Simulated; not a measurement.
# RuTl, r2SCAN: a self-consistent calculation at fixed positions

Program: an electronic-structure code (development build), plane waves with its own PAW datasets. The cell is a known structure type with other elements put in, then strained and with its atoms displaced. It was generated, and needn't be a real material.

## Input

Lengths are in Å, energies in eV and positions fractional. Keys for the starting density, mixing and convergence are left out.

```yaml
crystal:
  lattice:
    - [3.570868, 0.005767, -0.01232]
    - [0.005767, 3.543644, -0.003625]
    - [-0.01232, -0.003625, 3.490871]
  atoms:
    - { symbol: Ru, position: [0.496355, 0.596273, 0.590072] }
    - { symbol: Tl, position: [0.902322, 0.92204, 0.952142] }
kpoints:
  mp_grid: { grid: [5, 5, 5], shift: [0.0, 0.5, 0.0] }
magnetization:
  spin_polarized: false
scf:
  occupations: { method: fermi_dirac, width: 0.0465 }
  lower_state_search: "off"
hamiltonian:
  pseudopotentials: { kind: paw }
  xc: r2scan
basis:
  ecutwfc: 500
```

## Result

- Free energy: -17345.6177 eV per cell, -8672.8088 eV per atom (its zero depends on the PAW datasets)
- Energy extrapolated to zero smearing: -17345.6024 eV per cell
- Valence electrons: 29
- k-points at the start of the run: 63
- Spin: not polarised

Electrons near each atom are the smooth valence density's integral over a sphere (radii in Å: Ru 1.40, Tl 1.40). The spheres may overlap, only waves up to 11 Å⁻¹ are summed, and the values aren't ionic charges.

| Atom | Electrons |
|---|---|
| Ru 1 | 15.14 |
| Tl 2 | 11.62 |

Long-wave Fourier components of the smooth valence density, as its integral over the cell times exp(-iG·r), in electrons:

| h k l | d, Å | Re | Im |
|---|---|---|---|
| 1 0 0 | 3.571 | -4.49 | 4.47 |
| 0 1 0 | 3.544 | -1.92 | 10.2 |
| 0 0 1 | 3.491 | -1.60 | 8.30 |
| 1 1 0 | 2.519 | 9.18 | 0.50 |
| 1 -1 0 | 2.511 | 12.0 | 5.39 |
| 1 0 -1 | 2.505 | 11.9 | 6.15 |
| 0 1 -1 | 2.489 | 13.3 | 0.72 |
| 1 0 1 | 2.487 | 10.1 | 0.18 |
| 0 1 1 | 2.484 | 6.86 | -3.43 |
| 1 1 -1 | 2.049 | -3.33 | 2.99 |
| 1 -1 -1 | 2.042 | 1.69 | -6.34 |
| 1 1 1 | 2.037 | -1.78 | 9.42 |
| 1 -1 1 | 2.035 | -2.43 | 1.26 |
| 2 0 0 | 1.785 | 5.71 | 3.04 |

This state isn't known to be the ground state.
